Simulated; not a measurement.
# SeO2Dy2, PBE: a self-consistent calculation at fixed positions

Program: an electronic-structure code (development build), plane waves with its own PAW datasets. The cell is a known structure type with other elements put in, then strained and with its atoms displaced. It was generated, and needn't be a real material.

## Input

Lengths are in Å, energies in eV and positions fractional. Keys for the starting density, mixing and convergence are left out.

```yaml
crystal:
  lattice:
    - [0.000165, 3.904325, 0.018596]
    - [3.874889, 0.000165, 0.010583]
    - [1.920799, 1.922852, -6.191275]
  atoms:
    - { symbol: Se, position: [0.9995, 0.012208, 0.994259] }
    - { symbol: O, position: [0.240502, 0.783382, 0.512926] }
    - { symbol: O, position: [0.781308, 0.193247, 0.478154] }
    - { symbol: Dy, position: [0.317085, 0.376698, 0.309012] }
    - { symbol: Dy, position: [0.710543, 0.691242, 0.701937] }
kpoints:
  mp_grid: { grid: [5, 5, 3], shift: [0.0, 0.0, 0.0] }
magnetization:
  spin_polarized: false
scf:
  occupations: { method: fermi_dirac }
  lower_state_search: "off"
hamiltonian:
  pseudopotentials: { kind: paw }
  xc: pbe
basis:
  ecutwfc: 420
```

## Result

- Free energy: -27815.2307 eV per cell, -5563.0461 eV per atom (its zero depends on the PAW datasets)
- Energy extrapolated to zero smearing: -27814.5209 eV per cell
- Valence electrons: 68
- k-points at the start of the run: 38
- Spin: not polarised

Electrons near each atom are the smooth valence density's integral over a sphere (radii in Å: Se 1.40, O 0.95, Dy 1.40). The spheres may overlap, only waves up to 11 Å⁻¹ are summed, and the values aren't ionic charges.

| Atom | Electrons |
|---|---|
| Se 1 | 14.97 |
| O 2 | 5.70 |
| O 3 | 5.72 |
| Dy 4 | 17.96 |
| Dy 5 | 18.08 |

Long-wave Fourier components of the smooth valence density, as its integral over the cell times exp(-iG·r), in electrons:

| h k l | d, Å | Re | Im |
|---|---|---|---|
| 0 0 1 | 6.206 | -8.35 | 0.61 |
| 1 0 0 | 3.734 | 4.28 | 0.78 |
| 1 0 1 | 3.714 | -10.2 | 3.24 |
| 0 1 0 | 3.704 | -0.32 | 2.64 |
| 0 1 1 | 3.693 | -8.41 | 3.38 |
| 0 0 2 | 3.103 | -0.07 | 2.73 |
| 1 0 -1 | 2.853 | 32.8 | -1.41 |
| 0 1 -1 | 2.836 | 32.1 | -5.43 |
| 1 0 2 | 2.826 | 29.9 | -2.38 |
| 0 1 2 | 2.821 | 36.7 | -5.91 |
| 1 1 1 | 2.750 | 23.3 | -8.06 |
| 1 -1 0 | 2.750 | 25.2 | 4.84 |
| 1 1 0 | 2.524 | 4.59 | 3.30 |
| 1 -1 -1 | 2.517 | 4.31 | -2.71 |

This state isn't known to be the ground state.
